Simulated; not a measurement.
# Ru4Lu4Ge4, r2SCAN: a self-consistent calculation at fixed positions

Program: an electronic-structure code (development build), plane waves with its own PAW datasets. The cell is a slab in vacuum. It was generated, and needn't be a real material.

## Input

Lengths are in Å, energies in eV and positions fractional. Keys for the starting density, mixing and convergence are left out.

```yaml
crystal:
  lattice:
    - [7.219625, 0.0, 0.0]
    - [-0.093216, 8.526495, 0.0]
    - [0.0, 0.0, 14.171529]
  atoms:
    - { symbol: Ru, position: [0.433423, 0.094885, 0.240779] }
    - { symbol: Ru, position: [0.945026, 0.104903, 0.054653] }
    - { symbol: Ru, position: [0.056631, 0.718241, 0.109966] }
    - { symbol: Ru, position: [0.545129, 0.453226, 0.191746] }
    - { symbol: Lu, position: [0.688647, 0.850836, 0.151379] }
    - { symbol: Lu, position: [0.150431, 0.344872, 0.153669] }
    - { symbol: Lu, position: [0.810048, 0.495515, 0.018957] }
    - { symbol: Lu, position: [0.307332, 0.98163, 0.015887] }
    - { symbol: Ge, position: [0.119981, 0.006855, 0.203315] }
    - { symbol: Ge, position: [0.595449, 0.155937, 0.095554] }
    - { symbol: Ge, position: [0.399004, 0.628269, 0.073555] }
    - { symbol: Ge, position: [0.889884, 0.545958, 0.231336] }
kpoints:
  mp_grid: { grid: [3, 2, 1], shift: [0.0, 0.5, 0.0] }
magnetization:
  spin_polarized: false
scf:
  occupations: { method: fermi_dirac }
  lower_state_search: "off"
hamiltonian:
  pseudopotentials: { kind: paw }
  xc: r2scan
basis:
  ecutwfc: 500
```

## Result

- Free energy: -99741.2325 eV per cell, -8311.7694 eV per atom (its zero depends on the PAW datasets)
- Energy extrapolated to zero smearing: -99741.0733 eV per cell
- Valence electrons: 220
- k-points at the start of the run: 3
- Spin: not polarised

Electrons near each atom are the smooth valence density's integral over a sphere (radii in Å: Ru 1.40, Lu 1.40, Ge 1.40). The spheres may overlap, only waves up to 11 Å⁻¹ are summed, and the values aren't ionic charges.

| Atom | Electrons |
|---|---|
| Ru 1 | 14.98 |
| Ru 2 | 14.95 |
| Ru 3 | 14.97 |
| Ru 4 | 14.87 |
| Lu 5 | 22.73 |
| Lu 6 | 22.78 |
| Lu 7 | 22.69 |
| Lu 8 | 22.75 |
| Ge 9 | 12.94 |
| Ge 10 | 13.05 |
| Ge 11 | 12.90 |
| Ge 12 | 12.87 |

Long-wave Fourier components of the smooth valence density, as its integral over the cell times exp(-iG·r), in electrons:

| h k l | d, Å | Re | Im |
|---|---|---|---|
| 0 0 1 | 14.171 | 139 | -132 |
| 0 1 0 | 8.527 | 6.25 | -3.94 |
| 0 1 1 | 7.306 | -0.02 | 1.15 |
| 0 1 -1 | 7.306 | 10.3 | 3.41 |
| 1 0 0 | 7.219 | 3.83 | -0.51 |
| 0 0 2 | 7.086 | 7.22 | -121 |
| 1 0 1 | 6.433 | 5.46 | 1.38 |
| 1 0 -1 | 6.433 | 7.12 | 0.48 |
| 1 -1 0 | 5.540 | -2.54 | -29.9 |
| 1 1 0 | 5.480 | -30.4 | -28.2 |
| 0 1 2 | 5.450 | 7.51 | 7.42 |
| 0 1 -2 | 5.450 | 2.70 | 8.15 |
| 1 -1 1 | 5.159 | -17.8 | -24.8 |
| 1 -1 -1 | 5.159 | 1.09 | -3.33 |

This state isn't known to be the ground state.
